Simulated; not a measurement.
# O2Br3Ce7, a composed functional: a self-consistent calculation at fixed positions

Program: an electronic-structure code (development build), plane waves with its own PAW datasets. The cell is a known structure type with other elements put in, at an estimated volume. It was generated, and needn't be a real material.

## Input

Lengths are in Å, energies in eV and positions fractional. Keys for the starting density, mixing and convergence are left out.

```yaml
crystal:
  lattice:
    - [0.0, 4.765716, 0.0]
    - [4.765716, 0.0, 0.0]
    - [2.382858, 2.382858, -12.761724]
  atoms:
    - { symbol: O, position: [0.0933, 0.0933, 0.8134] }
    - { symbol: O, position: [0.9067, 0.9067, 0.1866] }
    - { symbol: Br, position: [0.3134, 0.3134, 0.3732] }
    - { symbol: Br, position: [0.6866, 0.6866, 0.6268] }
    - { symbol: Ce, position: [0.5933, 0.0933, 0.8134] }
    - { symbol: Ce, position: [0.0933, 0.5933, 0.8134] }
    - { symbol: Ce, position: [0.4067, 0.9067, 0.1866] }
    - { symbol: Ce, position: [0.9067, 0.4067, 0.1866] }
    - { symbol: Ce, position: [0.0, 0.0, 0.0] }
    - { symbol: Br, position: [0.5, 0.5, 0.0] }
    - { symbol: Ce, position: [0.1865, 0.1865, 0.627] }
    - { symbol: Ce, position: [0.8135, 0.8135, 0.373] }
kpoints:
  mp_grid: { grid: [4, 4, 2], shift: [0.5, 0.5, 0.0] }
magnetization:
  spin_polarized: false
scf:
  occupations: { method: fermi_dirac }
  lower_state_search: "off"
hamiltonian:
  pseudopotentials: { kind: paw }
  xc: { exchange: { rpbe: 0.18, b88: 0.82 }, correlation: lyp }
total_charge: 1
basis:
  ecutwfc: 420
```

## Result

- Free energy: -55686.6590 eV per cell, -4640.5549 eV per atom (its zero depends on the PAW datasets)
- Energy extrapolated to zero smearing: -55686.0672 eV per cell
- Valence electrons: 116
- k-points at the start of the run: 12
- Spin: not polarised

Electrons near each atom are the smooth valence density's integral over a sphere (radii in Å: O 0.95, Br 1.40, Ce 1.40). The spheres may overlap, only waves up to 11 Å⁻¹ are summed, and the values aren't ionic charges.

| Atom | Electrons |
|---|---|
| O 1 | 5.78 |
| O 2 | 5.78 |
| Br 3 | 6.09 |
| Br 4 | 6.09 |
| Ce 5 | 9.59 |
| Ce 6 | 9.59 |
| Ce 7 | 9.59 |
| Ce 8 | 9.59 |
| Ce 9 | 9.58 |
| Br 10 | 6.10 |
| Ce 11 | 9.42 |
| Ce 12 | 9.42 |

Long-wave Fourier components of the smooth valence density, as its integral over the cell times exp(-iG·r), in electrons:

| h k l | d, Å | Re | Im |
|---|---|---|---|
| 0 0 1 | 12.762 | 15.0 | 0.00 |
| 0 0 2 | 6.381 | -20.1 | 0.00 |
| 0 1 0 | 4.685 | 14.4 | 0.00 |
| 0 1 1 | 4.685 | 14.4 | 0.00 |
| 1 0 0 | 4.685 | 14.4 | 0.00 |
| 1 0 1 | 4.685 | 14.4 | 0.00 |
| 0 0 3 | 4.254 | -7.84 | 0.00 |
| 0 1 2 | 4.158 | -4.19 | 0.00 |
| 0 1 -1 | 4.158 | -4.19 | 0.00 |
| 1 0 2 | 4.158 | -4.19 | 0.00 |
| 1 0 -1 | 4.158 | -4.19 | 0.00 |
| 0 1 3 | 3.483 | -3.48 | 0.00 |
| 0 1 -2 | 3.483 | -3.48 | 0.00 |
| 1 0 3 | 3.483 | -3.48 | 0.00 |

This state isn't known to be the ground state.
